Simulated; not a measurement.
# Li2Yb2F8, PBE: a self-consistent calculation at fixed positions

Program: an electronic-structure code (development build), plane waves with its own PAW datasets. The cell is strained, with displaced atoms. It was generated, and needn't be a real material.

## Input

Lengths are in Å, energies in eV and positions fractional. Keys for the starting density, mixing and convergence are left out.

```yaml
crystal:
  lattice:
    - [-0.025476, 5.121292, 0.145615]
    - [5.254688, -0.025476, -0.005766]
    - [2.620552, 2.39774, -5.195771]
  atoms:
    - { symbol: Li, position: [0.37608, 0.130534, 0.750977] }
    - { symbol: Li, position: [0.610704, 0.866177, 0.251088] }
    - { symbol: Yb, position: [0.860309, 0.607793, 0.75987] }
    - { symbol: Yb, position: [0.108539, 0.375164, 0.250464] }
    - { symbol: F, position: [0.866112, 0.671105, 0.090351] }
    - { symbol: F, position: [0.17652, 0.032158, 0.596178] }
    - { symbol: F, position: [0.540087, 0.258263, 0.087315] }
    - { symbol: F, position: [0.733181, 0.384083, 0.592058] }
    - { symbol: F, position: [0.140745, 0.322736, 0.912998] }
    - { symbol: F, position: [0.839576, 0.976609, 0.405907] }
    - { symbol: F, position: [0.451654, 0.775119, 0.911933] }
    - { symbol: F, position: [0.258423, 0.631325, 0.417936] }
kpoints:
  mp_grid: { grid: [4, 4, 4], shift: [0.5, 0.5, 0.0] }
magnetization:
  spin_polarized: false
scf:
  occupations: { method: fermi_dirac }
  lower_state_search: "off"
hamiltonian:
  pseudopotentials: { kind: paw }
  xc: pbe
basis:
  ecutwfc: 420
```

## Result

- Free energy: -34484.6598 eV per cell, -2873.7216 eV per atom (its zero depends on the PAW datasets)
- Energy extrapolated to zero smearing: -34484.3230 eV per cell
- Valence electrons: 110
- k-points at the start of the run: 32
- Spin: not polarised

Electrons near each atom are the smooth valence density's integral over a sphere (radii in Å: Li 1.40, Yb 1.40, F 0.96). The spheres may overlap, only waves up to 11 Å⁻¹ are summed, and the values aren't ionic charges.

| Atom | Electrons |
|---|---|
| Li 1 | 4.02 |
| Li 2 | 3.52 |
| Yb 3 | 22.03 |
| Yb 4 | 22.04 |
| F 5 | 6.76 |
| F 6 | 6.73 |
| F 7 | 6.75 |
| F 8 | 6.76 |
| F 9 | 6.76 |
| F 10 | 6.76 |
| F 11 | 6.73 |
| F 12 | 6.74 |

Long-wave Fourier components of the smooth valence density, as its integral over the cell times exp(-iG·r), in electrons:

| h k l | d, Å | Re | Im |
|---|---|---|---|
| 0 0 1 | 5.259 | 1.46 | 0.32 |
| 1 0 0 | 4.706 | 25.9 | 1.68 |
| 0 1 1 | 4.704 | -25.7 | -0.57 |
| 0 1 0 | 4.697 | -28.0 | -1.61 |
| 1 0 1 | 4.500 | -24.6 | -2.28 |
| 1 -1 0 | 3.683 | -1.62 | -1.56 |
| 1 1 1 | 3.647 | -0.31 | -0.57 |
| 1 -1 -1 | 3.079 | -34.3 | -2.29 |
| 1 1 0 | 3.054 | -32.5 | -5.83 |
| 1 0 -1 | 2.972 | 8.38 | 3.50 |
| 1 -1 1 | 2.959 | 35.0 | -0.08 |
| 1 1 2 | 2.943 | 33.1 | 3.17 |
| 0 1 2 | 2.919 | 9.00 | 1.74 |
| 0 1 -1 | 2.914 | 7.36 | 0.93 |

This state isn't known to be the ground state.
